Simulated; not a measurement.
# DyTe, r2SCAN: a self-consistent calculation at fixed positions

Program: an electronic-structure code (development build), plane waves with its own PAW datasets. The cell is strained, with displaced atoms. It was generated, and needn't be a real material.

## Input

Lengths are in Å, energies in eV and positions fractional. Keys for the starting density, mixing and convergence are left out.

```yaml
crystal:
  lattice:
    - [0.075367, 3.103078, 3.073367]
    - [3.045813, 0.083644, 3.06509]
    - [3.055577, 3.104564, 0.07388]
  atoms:
    - { symbol: Dy, position: [0.099534, 0.978147, 0.893503] }
    - { symbol: Te, position: [0.549669, 0.65351, 0.35444] }
kpoints:
  mp_grid: { grid: [5, 5, 5], shift: [0.5, 0.5, 0.5] }
magnetization:
  spin_polarized: false
scf:
  occupations: { method: cold, width: 0.0141 }
  lower_state_search: standard
hamiltonian:
  pseudopotentials: { kind: paw }
  xc: r2scan
basis:
  ecutwfc: 500
```

## Result

- Free energy: -17610.3247 eV per cell, -8805.1623 eV per atom (its zero depends on the PAW datasets)
- Energy extrapolated to zero smearing: -17610.3246 eV per cell
- Valence electrons: 36
- k-points at the start of the run: 63
- Spin: not polarised

Electrons near each atom are the smooth valence density's integral over a sphere (radii in Å: Dy 1.40, Te 1.40). The spheres may overlap, only waves up to 11 Å⁻¹ are summed, and the values aren't ionic charges.

| Atom | Electrons |
|---|---|
| Dy 1 | 18.08 |
| Te 2 | 14.47 |

Long-wave Fourier components of the smooth valence density, as its integral over the cell times exp(-iG·r), in electrons:

| h k l | d, Å | Re | Im |
|---|---|---|---|
| 1 1 1 | 3.595 | 3.76 | 6.47 |
| 0 0 1 | 3.480 | 4.43 | 0.20 |
| 1 0 0 | 3.477 | 1.15 | -4.90 |
| 0 1 0 | 3.466 | 7.77 | 10.7 |
| 1 0 1 | 3.060 | 20.8 | 6.02 |
| 1 1 0 | 3.031 | 14.0 | -15.1 |
| 0 1 1 | 3.012 | 18.2 | 8.70 |
| 2 1 1 | 2.183 | 13.9 | -8.30 |
| 1 1 2 | 2.177 | 12.0 | 10.7 |
| 1 2 1 | 2.159 | 10.6 | -3.40 |
| 0 1 -1 | 2.126 | 6.12 | -10.9 |
| 1 -1 0 | 2.118 | 11.8 | -2.55 |
| 1 0 -1 | 2.114 | 4.68 | -14.9 |
| 2 1 2 | 1.873 | 2.58 | 0.60 |

This state isn't known to be the ground state.
